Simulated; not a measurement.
# SnB2O6Mg, PBE: a self-consistent calculation at fixed positions

Program: an electronic-structure code (development build), plane waves with its own PAW datasets. The cell is strained, with displaced atoms. It was generated, and needn't be a real material.

## Input

Lengths are in Å, energies in eV and positions fractional. Keys for the starting density, mixing and convergence are left out.

```yaml
crystal:
  lattice:
    - [2.360456, 4.136291, -0.082573]
    - [-2.404749, 4.161864, -0.063748]
    - [-2.409888, 1.306491, 5.022314]
  atoms:
    - { symbol: Sn, position: [0.463228, 0.041749, 0.454017] }
    - { symbol: B, position: [0.31629, 0.411347, 0.815052] }
    - { symbol: B, position: [0.761863, 0.536984, 0.200315] }
    - { symbol: O, position: [0.557457, 0.234685, 0.753976] }
    - { symbol: O, position: [0.220188, 0.805921, 0.729931] }
    - { symbol: O, position: [0.9417, 0.522807, 0.73331] }
    - { symbol: O, position: [0.518034, 0.710134, 0.300269] }
    - { symbol: O, position: [0.740114, 0.261416, 0.250733] }
    - { symbol: O, position: [0.04489, 0.48698, 0.274845] }
    - { symbol: Mg, position: [0.025961, 0.999685, 0.985505] }
kpoints:
  mp_grid: { grid: [5, 5, 4], shift: [0.0, 0.0, 0.5] }
magnetization:
  spin_polarized: false
scf:
  occupations: { method: gaussian, width: 0.0308 }
  lower_state_search: "off"
hamiltonian:
  pseudopotentials: { kind: paw }
  xc: pbe
basis:
  ecutwfc: 420
```

## Result

- Free energy: -11665.9545 eV per cell, -1166.5955 eV per atom (its zero depends on the PAW datasets)
- Energy extrapolated to zero smearing: -11665.9545 eV per cell
- Valence electrons: 66
- k-points at the start of the run: 50
- Spin: not polarised

Electrons near each atom are the smooth valence density's integral over a sphere (radii in Å: Sn 1.40, B 1.15, O 0.95, Mg 1.40). The spheres may overlap, only waves up to 11 Å⁻¹ are summed, and the values aren't ionic charges.

| Atom | Electrons |
|---|---|
| Sn 1 | 12.55 |
| B 2 | 5.03 |
| B 3 | 6.33 |
| O 4 | 6.03 |
| O 5 | 5.74 |
| O 6 | 5.71 |
| O 7 | 5.93 |
| O 8 | 5.95 |
| O 9 | 6.08 |
| Mg 10 | 9.31 |

Long-wave Fourier components of the smooth valence density, as the integral over the cell of the density times exp(-iG·r), in electrons:

| h k l | d, Å | Re | Im |
|---|---|---|---|
| 0 0 1 | 5.035 | -4.39 | -1.99 |
| 1 1 0 | 4.036 | -0.37 | -2.12 |
| 0 1 1 | 3.992 | -1.51 | 2.01 |
| 1 0 0 | 3.943 | -1.66 | -0.43 |
| 0 1 0 | 3.654 | 4.45 | -2.93 |
| 1 0 -1 | 3.650 | 8.21 | -2.57 |
| 1 1 1 | 3.582 | 7.34 | 4.43 |
| 1 1 -1 | 2.843 | 22.1 | -3.22 |
| 0 1 2 | 2.779 | 22.4 | 3.42 |
| 1 0 1 | 2.748 | 19.6 | 4.10 |
| 0 0 2 | 2.517 | -11.9 | 7.16 |
| 1 0 -2 | 2.464 | -1.08 | 0.19 |
| 0 1 -1 | 2.455 | 1.66 | -2.01 |
| 1 2 1 | 2.403 | 6.42 | 1.33 |

This state isn't known to be the ground state.
